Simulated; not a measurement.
# Ni2O2, PBE +U: a self-consistent calculation at fixed positions

Program: an electronic-structure code (development build), plane waves with its own PAW datasets. The cell is a known structure type with other elements put in, at an estimated volume. It was generated, and needn't be a real material.

## Input

Lengths are in Å, energies in eV and positions fractional. Keys for the starting density, mixing and convergence are left out.

```yaml
crystal:
  lattice:
    - [2.23165442, 2.23165442, 0.0]
    - [-2.23165442, 2.23165442, 0.0]
    - [0.0, 0.0, 4.46330885]
  symmetry: { detect: false, time_reversal: true }
  atoms:
    - { symbol: Ni, position: [0.0, 0.0, 0.0], spin: 2.0 }
    - { symbol: Ni, position: [0.5, 0.5, 0.5], spin: -2.0 }
    - { symbol: O, position: [0.5, 0.0, 0.25] }
    - { symbol: O, position: [0.0, 0.5, 0.75] }
kpoints:
  mp_grid: { grid: [6, 6, 4], shift: [0.5, 0.5, 0.5] }
magnetization:
  spin_polarized: true
scf:
  occupations: { method: fermi_dirac, width: 0.0214 }
hamiltonian:
  pseudopotentials: { kind: paw }
  xc: pbe
  hubbard:
    projectors: all-electron-ortho-atomic
    sites: [{ species: Ni, l: d, u_eff: 5.07 }]
basis:
  ecutwfc: 420
```

## Result

- Free energy: -12808.5668 eV per cell, -3202.1417 eV per atom (its zero depends on the PAW datasets)
- Energy extrapolated to zero smearing: -12808.5668 eV per cell
- Valence electrons: 48
- k-points at the start of the run: 72
- Spin: collinear
- Total spin moment of the cell: about 0.0 μB

Electrons near each atom are the smooth valence density's integral over a sphere (radii in Å: Ni 1.38, O 0.95). The spheres may overlap, only waves up to 11 Å⁻¹ are summed, and the values aren't ionic charges. The spin moments are the program's own, from other spheres that don't overlap.

| Atom | Electrons | Spin moment, μB |
|---|---|---|
| Ni 1 | 18.03 | 1.60 |
| Ni 2 | 18.03 | -1.60 |
| O 3 | 5.77 | -0.02 |
| O 4 | 5.77 | 0.02 |

Long-wave Fourier components of the smooth valence density, as its integral over the cell times exp(-iG·r), in electrons:

| h k l | d, Å | Re | Im |
|---|---|---|---|
| 1 0 0 | 3.156 | 0.00 | -0.08 |
| 0 1 1 | 2.577 | 24.9 | -8.07 |
| 0 1 -1 | 2.577 | 24.9 | 8.07 |
| 1 0 1 | 2.577 | 24.8 | 8.10 |
| 1 0 -1 | 2.577 | 24.8 | -8.10 |
| 0 0 2 | 2.232 | 15.8 | 0.06 |
| 1 1 0 | 2.232 | 15.8 | 0.00 |
| 1 -1 0 | 2.232 | 15.8 | 0.00 |
| 1 1 1 | 1.996 | 0.07 | -0.02 |
| 1 1 -1 | 1.996 | -0.07 | -0.02 |
| 1 -1 1 | 1.996 | 0.07 | -0.02 |
| 1 -1 -1 | 1.996 | -0.07 | -0.02 |
| 1 0 2 | 1.822 | 0.06 | -0.02 |
| 1 0 -2 | 1.822 | -0.06 | -0.02 |

This state isn't known to be the ground state.
